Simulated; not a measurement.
# NdBi2O4Cl, PBE: a self-consistent calculation at fixed positions

Program: an electronic-structure code (development build), plane waves with its own PAW datasets. The cell matches entry 1526488 of the Crystallography Open Database, at 1.039 times its volume per atom.

## Input

Lengths are in Å, energies in eV and positions fractional. Keys for the starting density, mixing and convergence are left out.

```yaml
crystal:
  lattice:
    - [3.958067, 0.0, 0.0]
    - [0.0, 3.958067, 0.0]
    - [0.0, 0.0, 9.103382]
  atoms:
    - { symbol: Nd, position: [0.0, 0.0, 0.0] }
    - { symbol: Bi, position: [0.5, 0.5, 0.7155] }
    - { symbol: Bi, position: [0.5, 0.5, 0.2845] }
    - { symbol: O, position: [0.5, 0.0, 0.836] }
    - { symbol: O, position: [0.0, 0.5, 0.836] }
    - { symbol: O, position: [0.5, 0.0, 0.164] }
    - { symbol: O, position: [0.0, 0.5, 0.164] }
    - { symbol: Cl, position: [0.0, 0.0, 0.5] }
kpoints:
  mp_grid: { grid: [5, 5, 2], shift: [0.5, 0.5, 0.0] }
magnetization:
  spin_polarized: false
scf:
  occupations: { method: fermi_dirac }
  lower_state_search: "off"
hamiltonian:
  pseudopotentials: { kind: paw }
  xc: pbe
basis:
  ecutwfc: 420
```

## Result

- Free energy: -35477.4156 eV per cell, -4434.6770 eV per atom (its zero depends on the PAW datasets)
- Energy extrapolated to zero smearing: -35477.1076 eV per cell
- Valence electrons: 75
- k-points at the start of the run: 12
- Spin: not polarised

Electrons near each atom are the smooth valence density's integral over a sphere (radii in Å: Nd 1.40, Bi 1.40, O 0.95, Cl 1.28). The spheres may overlap, only waves up to 11 Å⁻¹ are summed, and the values aren't ionic charges.

| Atom | Electrons |
|---|---|
| Nd 1 | 11.47 |
| Bi 2 | 12.67 |
| Bi 3 | 12.67 |
| O 4 | 5.66 |
| O 5 | 5.66 |
| O 6 | 5.66 |
| O 7 | 5.66 |
| Cl 8 | 6.17 |

Long-wave Fourier components of the smooth valence density, as its integral over the cell times exp(-iG·r), in electrons:

| h k l | d, Å | Re | Im |
|---|---|---|---|
| 0 0 1 | 9.103 | 12.2 | 0.00 |
| 0 0 2 | 4.552 | -14.9 | 0.00 |
| 0 1 0 | 3.958 | -6.24 | 0.00 |
| 1 0 0 | 3.958 | -6.24 | 0.00 |
| 0 1 1 | 3.630 | 7.75 | 0.00 |
| 0 1 -1 | 3.630 | 7.75 | 0.00 |
| 1 0 1 | 3.630 | 7.75 | 0.00 |
| 1 0 -1 | 3.630 | 7.75 | 0.00 |
| 0 0 3 | 3.034 | -5.56 | 0.00 |
| 0 1 2 | 2.987 | 24.1 | 0.00 |
| 0 1 -2 | 2.987 | 24.1 | 0.00 |
| 1 0 2 | 2.987 | 24.1 | 0.00 |
| 1 0 -2 | 2.987 | 24.1 | 0.00 |
| 1 1 0 | 2.799 | 6.43 | 0.00 |

This state isn't known to be the ground state.
